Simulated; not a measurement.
# Ga4Mn2Co2, r2SCAN: a self-consistent calculation at fixed positions

Program: an electronic-structure code (development build), plane waves with its own PAW datasets. The cell is strained, with displaced atoms. It was generated, and needn't be a real material.

## Input

Lengths are in Å, energies in eV and positions fractional. Keys for the starting density, mixing and convergence are left out.

```yaml
crystal:
  lattice:
    - [-5.866865, 2.939262, 2.938004]
    - [2.920194, -0.033081, 2.944606]
    - [2.913013, 2.924324, -0.025901]
  atoms:
    - { symbol: Ga, position: [0.146383, 0.379156, 0.391415] }
    - { symbol: Ga, position: [0.6253, 0.8542, 0.898734] }
    - { symbol: Ga, position: [0.372547, 0.117942, 0.133417] }
    - { symbol: Ga, position: [0.877037, 0.594061, 0.638754] }
    - { symbol: Mn, position: [0.24999, 0.763539, 0.737202] }
    - { symbol: Mn, position: [0.759239, 0.248495, 0.257003] }
    - { symbol: Co, position: [0.02569, 0.026531, 0.008029] }
    - { symbol: Co, position: [0.497212, 0.524193, 0.488822] }
kpoints:
  mp_grid: { grid: [3, 5, 5], shift: [0.0, 0.5, 0.5] }
magnetization:
  spin_polarized: false
scf:
  occupations: { method: gaussian, width: 0.247 }
  lower_state_search: "off"
hamiltonian:
  pseudopotentials: { kind: paw }
  xc: r2scan
basis:
  ecutwfc: 500
```

## Result

- Free energy: -33230.8430 eV per cell, -4153.8554 eV per atom (its zero depends on the PAW datasets)
- Energy extrapolated to zero smearing: -33230.6754 eV per cell
- Valence electrons: 116
- k-points at the start of the run: 38
- Spin: not polarised

Electrons near each atom are the smooth valence density's integral over a sphere (radii in Å: Ga 1.40, Mn 1.40, Co 1.39). The spheres may overlap, only waves up to 11 Å⁻¹ are summed, and the values aren't ionic charges.

| Atom | Electrons |
|---|---|
| Ga 1 | 12.58 |
| Ga 2 | 12.42 |
| Ga 3 | 12.55 |
| Ga 4 | 12.44 |
| Mn 5 | 14.93 |
| Mn 6 | 14.83 |
| Co 7 | 16.94 |
| Co 8 | 16.99 |

Long-wave Fourier components of the smooth valence density, as its integral over the cell times exp(-iG·r), in electrons:

| h k l | d, Å | Re | Im |
|---|---|---|---|
| 1 0 0 | 6.776 | -0.35 | -4.15 |
| 0 1 0 | 3.566 | -1.02 | -0.36 |
| 0 0 1 | 3.548 | -0.90 | -1.82 |
| 1 -1 -1 | 3.516 | 0.63 | 0.53 |
| 1 -1 0 | 3.413 | 4.32 | 2.22 |
| 1 0 -1 | 3.402 | 4.59 | -1.20 |
| 2 0 0 | 3.388 | 1.09 | -2.16 |
| 0 1 1 | 3.362 | 6.42 | -3.59 |
| 1 1 0 | 2.949 | 9.24 | -9.07 |
| 1 0 1 | 2.936 | 9.69 | 2.98 |
| 2 -1 -1 | 2.925 | 9.65 | 1.32 |
| 2 -1 0 | 2.705 | -2.85 | -5.94 |
| 2 0 -1 | 2.702 | 1.39 | -4.86 |
| 1 1 1 | 2.676 | 0.07 | -4.71 |

This state isn't known to be the ground state.
